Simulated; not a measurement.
# Cr4Tl2O8, PBE +U: a self-consistent calculation at fixed positions

Program: an electronic-structure code (development build), plane waves with its own PAW datasets. The cell is a known structure type with other elements put in, at an estimated volume. It was generated, and needn't be a real material.

## Input

Lengths are in Å, energies in eV and positions fractional. Keys for the starting density, mixing and convergence are left out.

```yaml
crystal:
  lattice:
    - [0.0, 4.31400437, 4.31400437]
    - [4.31400437, 0.0, 4.31400437]
    - [4.31400437, 4.31400437, 0.0]
  atoms:
    - { symbol: Cr, position: [0.5, 0.5, 0.5], spin: 3.0 }
    - { symbol: Cr, position: [0.0, 0.5, 0.5], spin: 3.0 }
    - { symbol: Cr, position: [0.5, 0.5, 0.0], spin: 3.0 }
    - { symbol: Cr, position: [0.5, 0.0, 0.5], spin: 3.0 }
    - { symbol: Tl, position: [0.125, 0.125, 0.125], spin: 0.0 }
    - { symbol: Tl, position: [0.875, 0.875, 0.875], spin: 0.0 }
    - { symbol: O, position: [0.2435, 0.2435, 0.2435], spin: 0.0 }
    - { symbol: O, position: [0.2305, 0.7565, 0.7565], spin: 0.0 }
    - { symbol: O, position: [0.2435, 0.2435, 0.7695], spin: 0.0 }
    - { symbol: O, position: [0.7565, 0.2305, 0.7565], spin: 0.0 }
    - { symbol: O, position: [0.7695, 0.2435, 0.2435], spin: 0.0 }
    - { symbol: O, position: [0.7565, 0.7565, 0.7565], spin: 0.0 }
    - { symbol: O, position: [0.2435, 0.7695, 0.2435], spin: 0.0 }
    - { symbol: O, position: [0.7565, 0.7565, 0.2305], spin: 0.0 }
kpoints:
  mp_grid: { grid: [4, 4, 4], shift: [0.0, 0.0, 0.0] }
magnetization:
  spin_polarized: true
scf:
  occupations: { method: methfessel_paxton, width: 0.1741 }
hamiltonian:
  pseudopotentials: { kind: paw }
  xc: pbe
  hubbard:
    projectors: all-electron-ortho-atomic
    sites: [{ species: Cr, l: d, u_eff: 2.26 }]
basis:
  ecutwfc: 420
```

## Result

- Free energy: -40914.6590 eV per cell, -2922.4756 eV per atom (its zero depends on the PAW datasets)
- Energy extrapolated to zero smearing: -40914.6590 eV per cell
- Valence electrons: 130
- k-points at the start of the run: 36 (the crystal's symmetry wasn't imposed)
- Spin: collinear
- Total spin moment of the cell: about -0.1 μB

Electrons near each atom are the smooth valence density's integral over a sphere (radii in Å: Cr 1.40, Tl 1.40, O 0.95). The spheres may overlap, only waves up to 11 Å⁻¹ are summed, and the values aren't ionic charges. The spin moments are the program's own, from other spheres that don't overlap.

| Atom | Electrons | Spin moment, μB |
|---|---|---|
| Cr 1 | 13.09 | -3.03 |
| Cr 2 | 13.09 | 3.03 |
| Cr 3 | 13.09 | 3.02 |
| Cr 4 | 13.10 | -3.04 |
| Tl 5 | 13.59 | 0.00 |
| Tl 6 | 13.59 | 0.00 |
| O 7 | 5.85 | -0.01 |
| O 8 | 5.85 | 0.01 |
| O 9 | 5.85 | 0.01 |
| O 10 | 5.85 | -0.02 |
| O 11 | 5.85 | 0.01 |
| O 12 | 5.85 | -0.01 |
| O 13 | 5.85 | -0.02 |
| O 14 | 5.85 | 0.01 |

Long-wave Fourier components of the smooth valence density, as its integral over the cell times exp(-iG·r), in electrons:

| h k l | d, Å | Re | Im |
|---|---|---|---|
| 0 0 1 | 4.981 | -6.75 | 0.00 |
| 0 1 0 | 4.981 | -6.74 | 0.00 |
| 1 0 0 | 4.981 | -6.75 | 0.00 |
| 1 1 1 | 4.981 | 6.75 | 0.00 |
| 1 1 0 | 4.314 | 0.02 | 0.00 |
| 0 1 -1 | 3.050 | 14.1 | 0.00 |
| 1 0 -1 | 3.050 | 14.2 | 0.00 |
| 1 1 2 | 3.050 | -14.2 | 0.00 |
| 1 -1 0 | 3.050 | 14.1 | 0.00 |
| 1 2 1 | 3.050 | -14.1 | 0.00 |
| 2 1 1 | 3.050 | -14.1 | 0.00 |
| 0 1 2 | 2.601 | -25.8 | 0.00 |
| 0 2 1 | 2.601 | -25.8 | 0.00 |
| 1 0 2 | 2.601 | -25.9 | 0.00 |

This state isn't known to be the ground state.
